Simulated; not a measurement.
# Lu6ScSb2, PBE: a self-consistent calculation at fixed positions

Program: an electronic-structure code (development build), plane waves with its own PAW datasets. The cell is a known structure type with other elements put in, at an estimated volume. It was generated, and needn't be a real material.

## Input

Lengths are in Å, energies in eV and positions fractional. Keys for the starting density, mixing and convergence are left out.

```yaml
crystal:
  lattice:
    - [3.957756, 6.855032, 0.0]
    - [-3.957756, 6.855032, 0.0]
    - [0.0, 0.0, 4.25253]
  atoms:
    - { symbol: Lu, position: [0.2407, 0.7593, 0.0] }
    - { symbol: Lu, position: [0.7593, 0.0, 0.0] }
    - { symbol: Lu, position: [0.0, 0.2407, 0.0] }
    - { symbol: Sc, position: [0.0, 0.0, 0.5] }
    - { symbol: Lu, position: [0.6041, 0.3959, 0.5] }
    - { symbol: Lu, position: [0.3959, 0.0, 0.5] }
    - { symbol: Lu, position: [0.0, 0.6041, 0.5] }
    - { symbol: Sb, position: [0.3333, 0.3334, 0.0] }
    - { symbol: Sb, position: [0.6667, 0.6666, 0.0] }
kpoints:
  mp_grid: { grid: [3, 3, 4], shift: [0.0, 0.0, 0.0] }
magnetization:
  spin_polarized: false
scf:
  occupations: { method: fermi_dirac }
  lower_state_search: "off"
hamiltonian:
  pseudopotentials: { kind: paw }
  xc: pbe
basis:
  ecutwfc: 420
```

## Result

- Free energy: -103502.4646 eV per cell, -11500.2738 eV per atom (its zero depends on the PAW datasets)
- Energy extrapolated to zero smearing: -103502.2998 eV per cell
- Valence electrons: 191
- k-points at the start of the run: 12
- Spin: not polarised

Electrons near each atom are the smooth valence density's integral over a sphere (radii in Å: Lu 1.40, Sc 1.40, Sb 1.40). The spheres may overlap, only waves up to 11 Å⁻¹ are summed, and the values aren't ionic charges.

| Atom | Electrons |
|---|---|
| Lu 1 | 23.00 |
| Lu 2 | 22.99 |
| Lu 3 | 23.00 |
| Sc 4 | 9.96 |
| Lu 5 | 22.81 |
| Lu 6 | 22.81 |
| Lu 7 | 22.81 |
| Sb 8 | 13.30 |
| Sb 9 | 13.30 |

Long-wave Fourier components of the smooth valence density, as its integral over the cell times exp(-iG·r), in electrons:

| h k l | d, Å | Re | Im |
|---|---|---|---|
| 0 1 0 | 6.855 | 8.63 | 0.00 |
| 1 0 0 | 6.855 | 8.64 | 0.00 |
| 1 1 0 | 6.855 | 8.64 | 0.00 |
| 0 0 1 | 4.253 | 14.5 | 0.00 |
| 1 2 0 | 3.958 | -13.9 | -5.90 |
| 1 -1 0 | 3.958 | -13.9 | -5.90 |
| 2 1 0 | 3.958 | -13.9 | 5.90 |
| 0 1 1 | 3.614 | 14.6 | 0.00 |
| 0 1 -1 | 3.614 | 14.6 | 0.00 |
| 1 0 1 | 3.614 | 14.6 | 0.00 |
| 1 0 -1 | 3.614 | 14.6 | 0.00 |
| 1 1 1 | 3.614 | 14.6 | 0.00 |
| 1 1 -1 | 3.614 | 14.6 | 0.00 |
| 0 2 0 | 3.428 | 6.86 | 0.00 |

This state isn't known to be the ground state.
